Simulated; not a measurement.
# C8Sc6Ir2, PBE: a self-consistent calculation at fixed positions

Program: an electronic-structure code (development build), plane waves with its own PAW datasets. The cell is strained, with displaced atoms. It was generated, and needn't be a real material.

## Input

Lengths are in Å, energies in eV and positions fractional. Keys for the starting density, mixing and convergence are left out.

```yaml
crystal:
  lattice:
    - [5.686081, 0.00323, 0.007185]
    - [2.83951, -6.25243, -0.003214]
    - [1.498204, -0.005149, -5.493979]
  atoms:
    - { symbol: C, position: [0.302114, 0.276706, 0.907861] }
    - { symbol: C, position: [0.436904, 0.249819, 0.08877] }
    - { symbol: C, position: [0.692, 0.746401, 0.065691] }
    - { symbol: C, position: [0.553219, 0.759791, 0.905436] }
    - { symbol: C, position: [0.028086, 0.724818, 0.422664] }
    - { symbol: C, position: [0.181487, 0.767462, 0.576717] }
    - { symbol: C, position: [0.949593, 0.237137, 0.572783] }
    - { symbol: C, position: [0.771141, 0.265044, 0.425917] }
    - { symbol: Sc, position: [0.196899, 0.618299, 0.005273] }
    - { symbol: Sc, position: [0.792285, 0.399862, 0.990609] }
    - { symbol: Sc, position: [0.290741, 0.372202, 0.496655] }
    - { symbol: Sc, position: [0.668401, 0.629322, 0.521609] }
    - { symbol: Sc, position: [0.777141, 0.99924, 0.743698] }
    - { symbol: Sc, position: [0.248722, 0.996081, 0.240054] }
    - { symbol: Ir, position: [0.28056, 0.004484, 0.734388] }
    - { symbol: Ir, position: [0.714046, 0.985338, 0.256427] }
kpoints:
  mp_grid: { grid: [4, 3, 4], shift: [0.0, 0.0, 0.0] }
magnetization:
  spin_polarized: false
scf:
  occupations: { method: fermi_dirac }
  lower_state_search: "off"
hamiltonian:
  pseudopotentials: { kind: paw }
  xc: pbe
basis:
  ecutwfc: 420
```

## Result

- Free energy: -38699.2003 eV per cell, -2418.7000 eV per atom (its zero depends on the PAW datasets)
- Energy extrapolated to zero smearing: -38699.1204 eV per cell
- Valence electrons: 132
- k-points at the start of the run: 26
- Spin: not polarised

Electrons near each atom are the smooth valence density's integral over a sphere (radii in Å: C 1.06, Sc 1.40, Ir 1.40). The spheres may overlap, only waves up to 11 Å⁻¹ are summed, and the values aren't ionic charges.

| Atom | Electrons |
|---|---|
| C 1 | 4.13 |
| C 2 | 4.20 |
| C 3 | 4.34 |
| C 4 | 4.40 |
| C 5 | 3.98 |
| C 6 | 3.98 |
| C 7 | 4.14 |
| C 8 | 4.03 |
| Sc 9 | 9.74 |
| Sc 10 | 9.69 |
| Sc 11 | 9.82 |
| Sc 12 | 9.85 |
| Sc 13 | 9.99 |
| Sc 14 | 9.88 |
| Ir 15 | 16.22 |
| Ir 16 | 16.20 |

Long-wave Fourier components of the smooth valence density, as its integral over the cell times exp(-iG·r), in electrons:

| h k l | d, Å | Re | Im |
|---|---|---|---|
| 0 1 0 | 6.254 | 20.3 | 2.15 |
| 0 0 1 | 5.496 | -2.26 | 1.82 |
| 1 0 0 | 5.028 | -5.75 | -0.38 |
| 1 1 0 | 5.022 | -7.04 | -0.57 |
| 1 1 1 | 4.252 | 14.3 | 2.63 |
| 1 0 1 | 4.250 | 8.57 | 1.68 |
| 0 1 1 | 4.133 | -2.27 | 0.69 |
| 0 1 -1 | 4.124 | -3.73 | 1.34 |
| 1 0 -1 | 3.334 | -10.9 | -0.93 |
| 1 1 -1 | 3.330 | -12.0 | -1.68 |
| 1 -1 0 | 3.322 | -0.38 | 0.00 |
| 1 2 0 | 3.317 | -3.50 | -0.15 |
| 0 2 0 | 3.127 | 16.5 | 2.24 |
| 1 2 1 | 3.065 | -9.09 | 3.66 |

This state isn't known to be the ground state.
